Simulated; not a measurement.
# Be2Li2P2, r2SCAN: a self-consistent calculation at fixed positions

Program: an electronic-structure code (development build), plane waves with its own PAW datasets. The cell is a known structure type with other elements put in, at an estimated volume, with no exact symmetry. It was generated, and needn't be a real material.

## Input

Lengths are in Å, energies in eV and positions fractional. Keys for the starting density, mixing and convergence are left out.

```yaml
crystal:
  lattice:
    - [3.57115071, -0.07052122, 0.01012601]
    - [-0.07052122, 3.52533501, 0.02559804]
    - [0.01688713, 0.04268935, 6.0925007]
  atoms:
    - { symbol: Be, position: [0.962061, 0.005728, 0.008842] }
    - { symbol: Be, position: [0.461444, 0.505616, 0.003244] }
    - { symbol: Li, position: [0.442556, 0.974693, 0.659789] }
    - { symbol: Li, position: [0.935049, 0.592407, 0.378658] }
    - { symbol: P, position: [0.596868, 0.01277, 0.280087] }
    - { symbol: P, position: [0.998066, 0.498353, 0.806438] }
kpoints:
  mp_grid: { grid: [5, 5, 3], shift: [0.0, 0.0, 0.0] }
magnetization:
  spin_polarized: false
scf:
  occupations: { method: fermi_dirac }
  lower_state_search: "off"
hamiltonian:
  pseudopotentials: { kind: paw }
  xc: r2scan
basis:
  ecutwfc: 500
```

## Result

- Free energy: -2117.6380 eV per cell, -352.9397 eV per atom (its zero depends on the PAW datasets)
- Energy extrapolated to zero smearing: -2117.6316 eV per cell
- Valence electrons: 20
- k-points at the start of the run: 38
- Spin: not polarised

Electrons near each atom are the smooth valence density's integral over a sphere (radii in Å: Be 1.31, Li 1.40, P 1.39). The spheres may overlap, only waves up to 11 Å⁻¹ are summed, and the values aren't ionic charges.

| Atom | Electrons |
|---|---|
| Be 1 | 2.27 |
| Be 2 | 2.10 |
| Li 3 | 2.91 |
| Li 4 | 3.22 |
| P 5 | 4.73 |
| P 6 | 4.92 |

Long-wave Fourier components of the smooth valence density, as the integral over the cell of the density times exp(-iG·r), in electrons:

| h k l | d, Å | Re | Im |
|---|---|---|---|
| 0 0 1 | 6.092 | 0.34 | -0.01 |
| 1 0 0 | 3.569 | 0.46 | 1.62 |
| 0 1 0 | 3.523 | 0.30 | 1.24 |
| 1 0 1 | 3.088 | 2.99 | 0.38 |
| 1 0 -1 | 3.071 | -1.53 | -1.11 |
| 0 1 1 | 3.069 | -0.56 | -2.06 |
| 0 0 2 | 3.046 | -2.84 | 2.11 |
| 0 1 -1 | 3.031 | -1.21 | 0.17 |
| 1 -1 0 | 2.559 | -4.17 | -0.92 |
| 1 1 0 | 2.459 | -4.37 | 0.24 |
| 1 -1 -1 | 2.364 | 2.00 | 2.11 |
| 1 -1 1 | 2.354 | 1.52 | 0.30 |
| 1 0 2 | 2.324 | -0.58 | 2.97 |
| 0 1 2 | 2.321 | -1.52 | -3.14 |

This state isn't known to be the ground state.
